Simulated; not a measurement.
# Hg4Ir4, PBE: a self-consistent calculation at fixed positions

Program: an electronic-structure code (development build), plane waves with its own PAW datasets. The cell is a known structure type with other elements put in, at an estimated volume. It was generated, and needn't be a real material.

## Input

Lengths are in Å, energies in eV and positions fractional. Keys for the starting density, mixing and convergence are left out.

```yaml
crystal:
  lattice:
    - [6.95356871, 0.0, 0.0]
    - [0.0, 5.80520781, 0.0]
    - [0.0, 0.0, 3.70333351]
  atoms:
    - { symbol: Hg, position: [0.1136, 0.25, 0.2456] }
    - { symbol: Hg, position: [0.3864, 0.75, 0.7456] }
    - { symbol: Hg, position: [0.6136, 0.25, 0.2544] }
    - { symbol: Hg, position: [0.8864, 0.75, 0.7544] }
    - { symbol: Ir, position: [0.3592, 0.25, 0.5955] }
    - { symbol: Ir, position: [0.1408, 0.75, 0.0955] }
    - { symbol: Ir, position: [0.8592, 0.25, 0.9045] }
    - { symbol: Ir, position: [0.6408, 0.75, 0.4045] }
kpoints:
  mp_grid: { grid: [3, 3, 5], shift: [0.0, 0.5, 0.0] }
magnetization:
  spin_polarized: false
scf:
  occupations: { method: fermi_dirac }
  lower_state_search: "off"
hamiltonian:
  pseudopotentials: { kind: paw }
  xc: pbe
basis:
  ecutwfc: 420
```

## Result

- Free energy: -102969.3077 eV per cell, -12871.1635 eV per atom (its zero depends on the PAW datasets)
- Energy extrapolated to zero smearing: -102969.1368 eV per cell
- Valence electrons: 148
- k-points at the start of the run: 12
- Spin: not polarised

Electrons near each atom are the smooth valence density's integral over a sphere (radii in Å: Hg 1.40, Ir 1.40). The spheres may overlap, only waves up to 11 Å⁻¹ are summed, and the values aren't ionic charges.

| Atom | Electrons |
|---|---|
| Hg 1 | 19.58 |
| Hg 2 | 19.58 |
| Hg 3 | 19.58 |
| Hg 4 | 19.58 |
| Ir 5 | 16.61 |
| Ir 6 | 16.61 |
| Ir 7 | 16.61 |
| Ir 8 | 16.61 |

Long-wave Fourier components of the smooth valence density, as its integral over the cell times exp(-iG·r), in electrons:

| h k l | d, Å | Re | Im |
|---|---|---|---|
| 2 0 0 | 3.477 | -1.00 | 0.00 |
| 1 0 1 | 3.269 | 23.7 | 0.00 |
| 1 0 -1 | 3.269 | 23.7 | 0.00 |
| 0 1 1 | 3.122 | -28.3 | 0.00 |
| 0 1 -1 | 3.122 | 28.3 | 0.00 |
| 2 1 0 | 2.983 | -10.0 | 0.00 |
| 2 -1 0 | 2.983 | 10.0 | 0.00 |
| 0 2 0 | 2.903 | -86.8 | 0.00 |
| 1 1 1 | 2.848 | 23.4 | 0.00 |
| 1 1 -1 | 2.848 | 23.4 | 0.00 |
| 1 -1 1 | 2.848 | -23.4 | 0.00 |
| 1 -1 -1 | 2.848 | -23.4 | 0.00 |
| 2 0 1 | 2.535 | -60.0 | 0.00 |
| 2 0 -1 | 2.535 | 60.0 | 0.00 |

This state isn't known to be the ground state.
